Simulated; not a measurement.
# Ni, r2SCAN: a self-consistent calculation at fixed positions

Program: an electronic-structure code (development build), plane waves with its own PAW datasets. The system is an isolated atom, molecule or cluster in a periodic box.

## Input

Lengths are in Å, energies in eV and positions fractional. Keys for the starting density, mixing and convergence are left out.

```yaml
crystal:
  lattice:
    - [11.839216, 0.0, 0.0]
    - [0.0, 8.745667, 0.0]
    - [0.0, 0.0, 10.694138]
  atoms:
    - { symbol: Ni, position: [0.950284, 0.43306, 0.630452] }
kpoints:
  mp_grid: { grid: [1, 1, 1], shift: [0.0, 0.0, 0.0] }
magnetization:
  spin_polarized: false
scf:
  occupations: { method: fermi_dirac }
  lower_state_search: "off"
hamiltonian:
  pseudopotentials: { kind: paw }
  xc: r2scan
basis:
  ecutwfc: 500
```

## Result

- Free energy: -5839.4610 eV per cell, -5839.4610 eV per atom (its zero depends on the PAW datasets)
- Energy extrapolated to zero smearing: -5839.2319 eV per cell
- Valence electrons: 18
- k-points at the start of the run: 1
- Spin: not polarised

Electrons near each atom are the smooth valence density's integral over a sphere (radii in Å: Ni 1.38). The spheres may overlap, only waves up to 11 Å⁻¹ are summed, and the values aren't ionic charges.

| Atom | Electrons |
|---|---|
| Ni 1 | 16.84 |

Long-wave Fourier components of the smooth valence density, as its integral over the cell times exp(-iG·r), in electrons:

| h k l | d, Å | Re | Im |
|---|---|---|---|
| 1 0 0 | 11.839 | 16.7 | 5.41 |
| 0 0 1 | 10.694 | -11.9 | 12.8 |
| 0 1 0 | 8.746 | -15.8 | -7.05 |
| 1 0 1 | 7.936 | -15.0 | 8.32 |
| 1 0 -1 | 7.936 | -7.28 | -15.5 |
| 1 1 0 | 7.035 | -12.6 | -11.3 |
| 1 -1 0 | 7.035 | -16.8 | 1.83 |
| 0 1 1 | 6.770 | 15.5 | -6.54 |
| 0 1 -1 | 6.770 | 5.46 | 15.9 |
| 2 0 0 | 5.920 | 13.4 | 9.66 |
| 1 1 1 | 5.877 | 16.4 | -1.43 |
| 1 1 -1 | 5.877 | 0.30 | 16.5 |
| 1 -1 1 | 5.877 | 9.89 | -13.2 |
| 1 -1 -1 | 5.877 | 12.5 | 10.8 |

This state isn't known to be the ground state.
